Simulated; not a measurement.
# RbZn4As3, RPBE: a self-consistent calculation at fixed positions

Program: an electronic-structure code (development build), plane waves with its own PAW datasets. The cell is a known structure type with other elements put in, then strained and with its atoms displaced. It was generated, and needn't be a real material.

## Input

Lengths are in Å, energies in eV and positions fractional. Keys for the starting density, mixing and convergence are left out.

```yaml
crystal:
  lattice:
    - [4.274309, -0.022342, 0.008272]
    - [-0.022342, 4.278277, -0.008746]
    - [0.020533, -0.021711, 10.596456]
  atoms:
    - { symbol: Rb, position: [0.989559, 0.991353, 0.49133] }
    - { symbol: Zn, position: [0.017943, 0.498584, 0.162231] }
    - { symbol: Zn, position: [0.466778, 0.009815, 0.158933] }
    - { symbol: Zn, position: [0.034194, 0.503334, 0.84876] }
    - { symbol: Zn, position: [0.499034, 0.997744, 0.839465] }
    - { symbol: As, position: [0.499589, 0.492787, 0.295006] }
    - { symbol: As, position: [0.500557, 0.499832, 0.712153] }
    - { symbol: As, position: [0.010425, 0.003047, 0.999558] }
kpoints:
  mp_grid: { grid: [4, 4, 2], shift: [0.5, 0.5, 0.0] }
magnetization:
  spin_polarized: false
scf:
  occupations: { method: fermi_dirac }
  lower_state_search: "off"
hamiltonian:
  pseudopotentials: { kind: paw }
  xc: rpbe
basis:
  ecutwfc: 420
```

## Result

- Free energy: -31160.3669 eV per cell, -3895.0459 eV per atom (its zero depends on the PAW datasets)
- Energy extrapolated to zero smearing: -31160.3667 eV per cell
- Valence electrons: 102
- k-points at the start of the run: 16
- Spin: not polarised

Electrons near each atom are the smooth valence density's integral over a sphere (radii in Å: Rb 1.40, Zn 1.40, As 1.40). The spheres may overlap, only waves up to 11 Å⁻¹ are summed, and the values aren't ionic charges.

| Atom | Electrons |
|---|---|
| Rb 1 | 7.46 |
| Zn 2 | 11.14 |
| Zn 3 | 11.16 |
| Zn 4 | 11.18 |
| Zn 5 | 11.17 |
| As 6 | 14.08 |
| As 7 | 14.09 |
| As 8 | 14.11 |

Long-wave Fourier components of the smooth valence density, as its integral over the cell times exp(-iG·r), in electrons:

| h k l | d, Å | Re | Im |
|---|---|---|---|
| 0 0 1 | 10.596 | 24.0 | -0.61 |
| 0 0 2 | 5.298 | -20.0 | 2.29 |
| 0 1 0 | 4.278 | -6.46 | -0.83 |
| 1 0 0 | 4.274 | -6.56 | -5.70 |
| 0 1 -1 | 3.973 | 13.4 | -0.55 |
| 1 0 1 | 3.969 | 11.6 | -5.11 |
| 0 1 1 | 3.961 | 10.7 | -0.55 |
| 1 0 -1 | 3.958 | 13.5 | -2.86 |
| 0 0 3 | 3.532 | -14.0 | -0.20 |
| 0 1 -2 | 3.335 | 34.1 | 1.42 |
| 1 0 2 | 3.333 | 34.0 | 1.40 |
| 0 1 2 | 3.322 | 32.8 | -0.18 |
| 1 0 -2 | 3.320 | 35.3 | 1.48 |
| 1 -1 0 | 3.040 | 1.44 | -0.45 |

This state isn't known to be the ground state.
